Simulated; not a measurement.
# ClNSr2, r2SCAN: a self-consistent calculation at fixed positions

Program: an electronic-structure code (development build), plane waves with its own PAW datasets. The cell is a crystal's, with a point defect. It was generated, and needn't be a real material.

## Input

Lengths are in Å, energies in eV and positions fractional. Keys for the starting density, mixing and convergence are left out.

```yaml
crystal:
  lattice:
    - [1.948685, 3.276331, -0.135987]
    - [-1.940281, 3.271479, 0.032708]
    - [-0.304995, -2.28942, 6.853233]
  atoms:
    - { symbol: Cl, position: [0.466261, 0.489038, 0.465471] }
    - { symbol: "N", position: [0.990574, 0.988103, 0.006065] }
    - { symbol: Sr, position: [0.244728, 0.220236, 0.701932] }
    - { symbol: Sr, position: [0.79066, 0.714413, 0.309134] }
kpoints:
  mp_grid: { grid: [6, 5, 3], shift: [0.5, 0.5, 0.0] }
magnetization:
  spin_polarized: false
scf:
  occupations: { method: fermi_dirac }
  lower_state_search: "off"
hamiltonian:
  pseudopotentials: { kind: paw }
  xc: r2scan
basis:
  ecutwfc: 500
```

## Result

- Free energy: -8577.9313 eV per cell, -2144.4828 eV per atom (its zero depends on the PAW datasets)
- Energy extrapolated to zero smearing: -8577.8687 eV per cell
- Valence electrons: 32
- k-points at the start of the run: 45
- Spin: not polarised

Electrons near each atom are the smooth valence density's integral over a sphere (radii in Å: Cl 1.28, N 1.02, Sr 1.40). The spheres may overlap, only waves up to 11 Å⁻¹ are summed, and the values aren't ionic charges.

| Atom | Electrons |
|---|---|
| Cl 1 | 6.68 |
| N 2 | 4.38 |
| Sr 3 | 8.17 |
| Sr 4 | 8.46 |

Long-wave Fourier components of the smooth valence density, as the integral over the cell of the density times exp(-iG·r), in electrons:

| h k l | d, Å | Re | Im |
|---|---|---|---|
| 0 0 1 | 6.797 | -6.43 | -1.34 |
| 0 0 2 | 3.398 | -0.68 | 2.03 |
| 0 1 0 | 3.323 | -0.44 | 0.03 |
| 1 0 -1 | 3.260 | -2.41 | 1.09 |
| 1 1 -1 | 3.247 | 1.89 | 0.62 |
| 1 0 0 | 3.246 | 1.33 | -0.74 |
| 0 1 -1 | 3.116 | -1.67 | -2.36 |
| 1 1 0 | 3.088 | -2.51 | 0.61 |
| 0 1 1 | 2.870 | 14.7 | 2.47 |
| 1 1 -2 | 2.794 | 13.4 | 1.36 |
| 1 0 -2 | 2.706 | 4.20 | 0.88 |
| 1 0 1 | 2.682 | 12.7 | 0.32 |
| 1 1 1 | 2.514 | 3.69 | -0.80 |
| 0 1 -2 | 2.510 | 4.73 | 2.62 |

This state isn't known to be the ground state.
